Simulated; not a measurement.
# Hg2Cs4Se4, PBE: a self-consistent calculation at fixed positions

Program: an electronic-structure code (development build), plane waves with its own PAW datasets. The cell is strained, with displaced atoms. It was generated, and needn't be a real material.

## Input

Lengths are in Å, energies in eV and positions fractional. Keys for the starting density, mixing and convergence are left out.

```yaml
crystal:
  lattice:
    - [8.288697, -0.265634, 0.156837]
    - [-0.335258, 10.32205, 0.123012]
    - [0.090275, 0.056101, 4.754467]
  atoms:
    - { symbol: Hg, position: [0.497954, 0.495609, 0.010997] }
    - { symbol: Hg, position: [0.990214, 0.0017, 0.016526] }
    - { symbol: Cs, position: [0.401582, 0.821445, 0.527673] }
    - { symbol: Cs, position: [0.574751, 0.164825, 0.473383] }
    - { symbol: Cs, position: [0.905083, 0.67356, 0.480482] }
    - { symbol: Cs, position: [0.111469, 0.344207, 0.525357] }
    - { symbol: Se, position: [0.222324, 0.591083, 0.024481] }
    - { symbol: Se, position: [0.767793, 0.415439, 0.980431] }
    - { symbol: Se, position: [0.727741, 0.919132, 0.932876] }
    - { symbol: Se, position: [0.261312, 0.100388, 0.024564] }
kpoints:
  mp_grid: { grid: [2, 2, 4], shift: [0.0, 0.5, 0.0] }
magnetization:
  spin_polarized: false
scf:
  occupations: { method: fermi_dirac }
  lower_state_search: "off"
hamiltonian:
  pseudopotentials: { kind: paw }
  xc: pbe
basis:
  ecutwfc: 420
```

## Result

- Free energy: -72194.8393 eV per cell, -7219.4839 eV per atom (its zero depends on the PAW datasets)
- Energy extrapolated to zero smearing: -72194.8392 eV per cell
- Valence electrons: 140
- k-points at the start of the run: 8
- Spin: not polarised

Electrons near each atom are the smooth valence density's integral over a sphere (radii in Å: Hg 1.40, Cs 1.40, Se 1.40). The spheres may overlap, only waves up to 11 Å⁻¹ are summed, and the values aren't ionic charges.

| Atom | Electrons |
|---|---|
| Hg 1 | 18.62 |
| Hg 2 | 18.73 |
| Cs 3 | 6.69 |
| Cs 4 | 6.70 |
| Cs 5 | 6.69 |
| Cs 6 | 6.70 |
| Se 7 | 14.99 |
| Se 8 | 15.00 |
| Se 9 | 15.11 |
| Se 10 | 15.05 |

Long-wave Fourier components of the smooth valence density, as its integral over the cell times exp(-iG·r), in electrons:

| h k l | d, Å | Re | Im |
|---|---|---|---|
| 0 1 0 | 10.303 | -0.91 | -1.03 |
| 1 0 0 | 8.271 | 0.23 | -0.67 |
| 1 -1 0 | 6.665 | 19.6 | 0.96 |
| 1 1 0 | 6.254 | 16.9 | 3.64 |
| 0 2 0 | 5.152 | 45.6 | -1.35 |
| 0 0 1 | 4.751 | 63.5 | 0.47 |
| 1 -2 0 | 4.507 | 39.1 | 6.84 |
| 0 1 1 | 4.357 | -3.11 | 0.15 |
| 0 1 -1 | 4.273 | 1.38 | -5.07 |
| 1 2 0 | 4.250 | -36.0 | 3.17 |
| 1 0 1 | 4.191 | -7.58 | -0.31 |
| 2 0 0 | 4.136 | -13.1 | -0.67 |
| 1 0 -1 | 4.052 | 10.4 | 1.92 |
| 2 -1 0 | 3.927 | 8.92 | 1.03 |

This state isn't known to be the ground state.
